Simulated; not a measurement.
# B6Co3Er2, r2SCAN: a self-consistent calculation at fixed positions

Program: an electronic-structure code (development build), plane waves with its own PAW datasets. The cell is a known structure type with other elements put in, at an estimated volume. It was generated, and needn't be a real material.

## Input

Lengths are in Å, energies in eV and positions fractional. Keys for the starting density, mixing and convergence are left out.

```yaml
crystal:
  lattice:
    - [3.86433, 4.331502, 0.0]
    - [3.86433, -4.331502, 0.0]
    - [0.0, 0.0, -3.474435]
  atoms:
    - { symbol: B, position: [0.326, 0.326, 0.5] }
    - { symbol: B, position: [0.674, 0.674, 0.5] }
    - { symbol: Co, position: [0.0, 0.0, 0.5] }
    - { symbol: B, position: [0.391, 0.077, 0.5] }
    - { symbol: B, position: [0.609, 0.923, 0.5] }
    - { symbol: B, position: [0.077, 0.391, 0.5] }
    - { symbol: B, position: [0.923, 0.609, 0.5] }
    - { symbol: Co, position: [0.2246, 0.2246, 0.0] }
    - { symbol: Co, position: [0.7754, 0.7754, 0.0] }
    - { symbol: Er, position: [0.2728, 0.7272, 0.0] }
    - { symbol: Er, position: [0.7272, 0.2728, 0.0] }
kpoints:
  mp_grid: { grid: [3, 3, 5], shift: [0.0, 0.0, 0.0] }
magnetization:
  spin_polarized: false
scf:
  occupations: { method: gaussian, width: 0.0981 }
  lower_state_search: standard
hamiltonian:
  pseudopotentials: { kind: paw }
  xc: r2scan
basis:
  ecutwfc: 500
```

## Result

- Free energy: -40530.3133 eV per cell, -3684.5739 eV per atom (its zero depends on the PAW datasets)
- Energy extrapolated to zero smearing: -40530.2087 eV per cell
- Valence electrons: 113
- k-points at the start of the run: 12
- Spin: not polarised

Electrons near each atom are the smooth valence density's integral over a sphere (radii in Å: B 1.15, Co 1.39, Er 1.40). The spheres may overlap, only waves up to 11 Å⁻¹ are summed, and the values aren't ionic charges.

| Atom | Electrons |
|---|---|
| B 1 | 3.79 |
| B 2 | 3.79 |
| Co 3 | 17.05 |
| B 4 | 3.47 |
| B 5 | 3.47 |
| B 6 | 3.47 |
| B 7 | 3.47 |
| Co 8 | 17.60 |
| Co 9 | 17.60 |
| Er 10 | 20.03 |
| Er 11 | 20.03 |

Long-wave Fourier components of the smooth valence density, as its integral over the cell times exp(-iG·r), in electrons:

| h k l | d, Å | Re | Im |
|---|---|---|---|
| 0 1 0 | 5.767 | 13.3 | 0.00 |
| 1 0 0 | 5.767 | 13.3 | 0.00 |
| 1 -1 0 | 4.332 | 11.0 | 0.00 |
| 1 1 0 | 3.864 | 11.0 | 0.00 |
| 0 0 1 | 3.474 | 34.9 | 0.00 |
| 0 1 1 | 2.976 | -11.7 | 0.00 |
| 0 1 -1 | 2.976 | -11.7 | 0.00 |
| 1 0 1 | 2.976 | -11.7 | 0.00 |
| 1 0 -1 | 2.976 | -11.7 | 0.00 |
| 0 2 0 | 2.884 | -37.7 | 0.00 |
| 2 0 0 | 2.884 | -37.7 | 0.00 |
| 1 -1 1 | 2.710 | -14.4 | 0.00 |
| 1 -1 -1 | 2.710 | -14.4 | 0.00 |
| 1 -2 0 | 2.705 | 25.3 | 0.00 |

This state isn't known to be the ground state.
